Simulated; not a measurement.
# Cl7Br2SbI2, PBE: a self-consistent calculation at fixed positions

Program: an electronic-structure code (development build), plane waves with its own PAW datasets. The cell is a crystal's, with a point defect. It was generated, and needn't be a real material.

## Input

Lengths are in Å, energies in eV and positions fractional. Keys for the starting density, mixing and convergence are left out.

```yaml
crystal:
  lattice:
    - [6.879547, 0.002326, -0.003559]
    - [1.07619, 6.887186, 0.026499]
    - [0.908785, 0.153934, 7.440434]
  atoms:
    - { symbol: Cl, position: [0.715141, 0.718656, 0.463077] }
    - { symbol: Cl, position: [0.293984, 0.308275, 0.5299] }
    - { symbol: Cl, position: [0.829546, 0.180569, 0.490528] }
    - { symbol: Cl, position: [0.176178, 0.773731, 0.510057] }
    - { symbol: Br, position: [0.509843, 0.227686, 0.875557] }
    - { symbol: Br, position: [0.483505, 0.753203, 0.081989] }
    - { symbol: Sb, position: [0.963828, 0.51291, 0.548932] }
    - { symbol: I, position: [0.637025, 0.203878, 0.161368] }
    - { symbol: I, position: [0.298919, 0.773451, 0.790067] }
    - { symbol: Cl, position: [0.019805, 0.946071, 0.984417] }
    - { symbol: Cl, position: [0.106581, 0.457603, 0.210158] }
    - { symbol: Cl, position: [0.897668, 0.503428, 0.813217] }
kpoints:
  mp_grid: { grid: [3, 3, 3], shift: [0.5, 0.0, 0.0] }
magnetization:
  spin_polarized: false
scf:
  occupations: { method: fermi_dirac }
  lower_state_search: "off"
hamiltonian:
  pseudopotentials: { kind: paw }
  xc: pbe
basis:
  ecutwfc: 420
```

## Result

- Free energy: -34633.7395 eV per cell, -2886.1450 eV per atom (its zero depends on the PAW datasets)
- Energy extrapolated to zero smearing: -34633.7262 eV per cell
- Valence electrons: 112
- k-points at the start of the run: 14
- Spin: not polarised

Electrons near each atom are the smooth valence density's integral over a sphere (radii in Å: Cl 1.28, Br 1.40, Sb 1.40, I 1.40). The spheres may overlap, only waves up to 11 Å⁻¹ are summed, and the values aren't ionic charges.

| Atom | Electrons |
|---|---|
| Cl 1 | 6.30 |
| Cl 2 | 6.18 |
| Cl 3 | 6.13 |
| Cl 4 | 6.28 |
| Br 5 | 6.09 |
| Br 6 | 6.01 |
| Sb 7 | 13.60 |
| I 8 | 14.99 |
| I 9 | 15.01 |
| Cl 10 | 6.09 |
| Cl 11 | 6.14 |
| Cl 12 | 6.51 |

Long-wave Fourier components of the smooth valence density, as its integral over the cell times exp(-iG·r), in electrons:

| h k l | d, Å | Re | Im |
|---|---|---|---|
| 0 0 1 | 7.440 | -5.61 | 6.92 |
| 0 1 0 | 6.885 | -11.7 | 2.64 |
| 1 0 0 | 6.751 | 5.08 | -1.15 |
| 1 0 1 | 5.315 | -2.64 | 5.62 |
| 1 1 0 | 5.231 | 5.11 | 6.49 |
| 0 1 1 | 5.116 | -2.54 | -6.49 |
| 0 1 -1 | 4.992 | 34.3 | 1.40 |
| 1 0 -1 | 4.735 | -34.6 | -6.81 |
| 1 1 1 | 4.515 | 31.2 | 6.39 |
| 1 -1 0 | 4.494 | -36.2 | -5.90 |
| 1 1 -1 | 4.077 | 4.62 | 0.31 |
| 1 -1 1 | 3.954 | 5.58 | -8.21 |
| 1 -1 -1 | 3.747 | -6.98 | 3.65 |
| 0 0 2 | 3.720 | 8.92 | -8.21 |

This state isn't known to be the ground state.
